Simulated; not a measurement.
# Sc3Au5, a composed functional: a self-consistent calculation at fixed positions

Program: an electronic-structure code (development build), plane waves with its own PAW datasets. The cell is a known structure type with other elements put in, at an estimated volume. It was generated, and needn't be a real material.

## Input

Lengths are in Å, energies in eV and positions fractional. Keys for the starting density, mixing and convergence are left out.

```yaml
crystal:
  lattice:
    - [3.533635, 0.0, 0.0]
    - [0.0, 3.533635, 0.0]
    - [0.0, 0.0, 12.384509]
  atoms:
    - { symbol: Sc, position: [0.5, 0.5, 0.125] }
    - { symbol: Sc, position: [0.5, 0.5, 0.875] }
    - { symbol: Au, position: [0.0, 0.0, 0.25] }
    - { symbol: Au, position: [0.0, 0.0, 0.75] }
    - { symbol: Au, position: [0.0, 0.0, 0.0] }
    - { symbol: Au, position: [0.5, 0.5, 0.375] }
    - { symbol: Au, position: [0.5, 0.5, 0.625] }
    - { symbol: Sc, position: [0.0, 0.0, 0.5] }
kpoints:
  mp_grid: { grid: [3, 3, 1], shift: [0, 0, 0] }
magnetization:
  spin_polarized: false
scf:
  occupations: { method: fermi_dirac }
hamiltonian:
  pseudopotentials: { kind: paw }
  xc: { preset: r2scan0, exx: 0.191 }
basis:
  ecutwfc: 500
```

## Result

The hybrid ran on the mesh above. Its free energy and density were then corrected to a 5×5×2 mesh, by adding the change that an r2SCAN run showed between the two meshes.

- Free energy: -72232.6125 eV per cell, -9029.0766 eV per atom (its zero depends on the PAW datasets)
- Valence electrons: 128
- k-points at the start of the run: 3
- Spin: not polarised

Electrons near each atom are the smooth valence density's integral over a sphere (radii in Å: Sc 1.40, Au 1.40). The spheres may overlap, only waves up to 11 Å⁻¹ are summed, and the values aren't ionic charges.

| Atom | Electrons |
|---|---|
| Sc 1 | 9.37 |
| Sc 2 | 9.37 |
| Au 3 | 17.91 |
| Au 4 | 17.91 |
| Au 5 | 17.99 |
| Au 6 | 17.90 |
| Au 7 | 17.90 |
| Sc 8 | 9.35 |

Long-wave Fourier components of the smooth valence density, as its integral over the cell times exp(-iG·r), in electrons:

| h k l | d, Å | Re | Im |
|---|---|---|---|
| 0 0 1 | 12.384 | -3.27 | 0.00 |
| 0 0 2 | 6.192 | -7.52 | 0.00 |
| 0 0 3 | 4.128 | 16.3 | 0.00 |
| 0 1 0 | 3.534 | 6.32 | 0.00 |
| 1 0 0 | 3.534 | 6.32 | 0.00 |
| 0 1 1 | 3.398 | 14.9 | 0.00 |
| 0 1 -1 | 3.398 | 14.9 | 0.00 |
| 1 0 1 | 3.398 | 14.9 | 0.00 |
| 1 0 -1 | 3.398 | 14.9 | 0.00 |
| 0 0 4 | 3.096 | 5.67 | 0.00 |
| 0 1 2 | 3.069 | -5.72 | 0.00 |
| 0 1 -2 | 3.069 | -5.72 | 0.00 |
| 1 0 2 | 3.069 | -5.72 | 0.00 |
| 1 0 -2 | 3.069 | -5.72 | 0.00 |

This state isn't known to be the ground state.
